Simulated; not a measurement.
# B2Cu3Cl2O6, PBEsol: a self-consistent calculation at fixed positions

Program: an electronic-structure code (development build), plane waves with its own PAW datasets. The cell is disordered. It was generated, and needn't be a real material.

## Input

Lengths are in Å, energies in eV and positions fractional. Keys for the starting density, mixing and convergence are left out.

```yaml
crystal:
  lattice:
    - [5.64682, -0.627856, -0.275753]
    - [0.048534, 5.08267, -0.233885]
    - [0.157087, 0.160909, 5.545118]
  atoms:
    - { symbol: B, position: [0.592274, 0.357576, 0.013497] }
    - { symbol: B, position: [0.522284, 0.01893, 0.223994] }
    - { symbol: Cu, position: [0.288611, 0.67506, 0.949877] }
    - { symbol: Cu, position: [0.395634, 0.139502, 0.647503] }
    - { symbol: Cu, position: [0.378958, 0.636941, 0.451559] }
    - { symbol: Cl, position: [0.919226, 0.071654, 0.284929] }
    - { symbol: Cl, position: [0.955185, 0.263953, 0.682114] }
    - { symbol: O, position: [0.993539, 0.685302, 0.597819] }
    - { symbol: O, position: [0.761754, 0.617318, 0.254669] }
    - { symbol: O, position: [0.691665, 0.530146, 0.701234] }
    - { symbol: O, position: [0.71864, 0.937945, 0.830031] }
    - { symbol: O, position: [0.267682, 0.268845, 0.221945] }
    - { symbol: O, position: [0.121554, 0.076115, 0.964416] }
kpoints:
  mp_grid: { grid: [3, 4, 3], shift: [0.0, 0.5, 0.5] }
magnetization:
  spin_polarized: false
scf:
  occupations: { method: gaussian, width: 0.0167 }
  lower_state_search: "off"
hamiltonian:
  pseudopotentials: { kind: paw }
  xc: pbesol
basis:
  ecutwfc: 420
```

## Result

- Free energy: -25528.0364 eV per cell, -1963.6951 eV per atom (its zero depends on the PAW datasets)
- Energy extrapolated to zero smearing: -25528.0357 eV per cell
- Valence electrons: 113
- k-points at the start of the run: 18
- Spin: not polarised

Electrons near each atom are the smooth valence density's integral over a sphere (radii in Å: B 1.15, Cu 1.40, Cl 1.28, O 0.95). The spheres may overlap, only waves up to 11 Å⁻¹ are summed, and the values aren't ionic charges.

| Atom | Electrons |
|---|---|
| B 1 | 2.10 |
| B 2 | 2.17 |
| Cu 3 | 18.00 |
| Cu 4 | 18.12 |
| Cu 5 | 18.11 |
| Cl 6 | 6.07 |
| Cl 7 | 6.08 |
| O 8 | 5.26 |
| O 9 | 5.28 |
| O 10 | 5.31 |
| O 11 | 5.25 |
| O 12 | 5.37 |
| O 13 | 5.34 |

Long-wave Fourier components of the smooth valence density, as its integral over the cell times exp(-iG·r), in electrons:

| h k l | d, Å | Re | Im |
|---|---|---|---|
| 1 0 0 | 5.659 | -18.1 | -26.5 |
| 0 0 1 | 5.547 | -8.78 | 14.7 |
| 0 1 0 | 5.063 | -5.05 | 9.45 |
| 1 0 -1 | 4.012 | 7.25 | 2.82 |
| 1 -1 0 | 3.974 | 0.46 | 7.47 |
| 1 0 1 | 3.912 | 12.9 | -6.70 |
| 0 1 -1 | 3.776 | 0.23 | -2.77 |
| 0 1 1 | 3.704 | 9.52 | 10.8 |
| 1 1 0 | 3.600 | 9.82 | -0.70 |
| 1 -1 -1 | 3.235 | -15.8 | 16.1 |
| 1 -1 1 | 3.226 | 8.34 | -3.53 |
| 1 1 -1 | 3.062 | 12.0 | 8.36 |
| 1 1 1 | 2.980 | 5.75 | -7.32 |
| 2 0 0 | 2.829 | -13.2 | 30.7 |

This state isn't known to be the ground state.
